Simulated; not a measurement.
# NiMn3N, PBE: a self-consistent calculation at fixed positions

Program: an electronic-structure code (development build), plane waves with its own PAW datasets. The cell matches entry 1009044 of the Crystallography Open Database, at 1.049 times its volume per atom.

## Input

Lengths are in Å, energies in eV and positions fractional. Keys for the starting density, mixing and convergence are left out.

```yaml
crystal:
  lattice:
    - [3.948703, 0.0, 0.0]
    - [0.0, 3.948703, 0.0]
    - [0.0, 0.0, 3.948703]
  atoms:
    - { symbol: Ni, position: [0.0, 0.0, 0.0] }
    - { symbol: Mn, position: [0.0, 0.5, 0.5] }
    - { symbol: Mn, position: [0.5, 0.0, 0.5] }
    - { symbol: Mn, position: [0.5, 0.5, 0.0] }
    - { symbol: "N", position: [0.5, 0.5, 0.5] }
kpoints:
  mp_grid: { grid: [5, 5, 5], shift: [0.5, 0.5, 0.5] }
magnetization:
  spin_polarized: false
scf:
  occupations: { method: fermi_dirac, width: 0.1245 }
  lower_state_search: "off"
hamiltonian:
  pseudopotentials: { kind: paw }
  xc: pbe
basis:
  ecutwfc: 420
```

## Result

- Free energy: -17919.4953 eV per cell, -3583.8991 eV per atom (its zero depends on the PAW datasets)
- Energy extrapolated to zero smearing: -17919.2403 eV per cell
- Valence electrons: 68
- k-points at the start of the run: 10
- Spin: not polarised

Electrons near each atom are the smooth valence density's integral over a sphere (radii in Å: Ni 1.38, Mn 1.40, N 1.02). The spheres may overlap, only waves up to 11 Å⁻¹ are summed, and the values aren't ionic charges.

| Atom | Electrons |
|---|---|
| Ni 1 | 17.35 |
| Mn 2 | 14.73 |
| Mn 3 | 14.73 |
| Mn 4 | 14.73 |
| N 5 | 5.09 |

Long-wave Fourier components of the smooth valence density, as its integral over the cell times exp(-iG·r), in electrons:

| h k l | d, Å | Re | Im |
|---|---|---|---|
| 0 0 1 | 3.949 | -0.66 | 0.00 |
| 0 1 0 | 3.949 | -0.66 | 0.00 |
| 1 0 0 | 3.949 | -0.66 | 0.00 |
| 0 1 1 | 2.792 | 6.28 | 0.00 |
| 0 1 -1 | 2.792 | 6.28 | 0.00 |
| 1 0 1 | 2.792 | 6.28 | 0.00 |
| 1 0 -1 | 2.792 | 6.28 | 0.00 |
| 1 1 0 | 2.792 | 6.28 | 0.00 |
| 1 -1 0 | 2.792 | 6.28 | 0.00 |
| 1 1 1 | 2.280 | 34.3 | 0.00 |
| 1 1 -1 | 2.280 | 34.3 | 0.00 |
| 1 -1 1 | 2.280 | 34.3 | 0.00 |
| 1 -1 -1 | 2.280 | 34.3 | 0.00 |
| 0 0 2 | 1.974 | 34.4 | 0.00 |

This state isn't known to be the ground state.
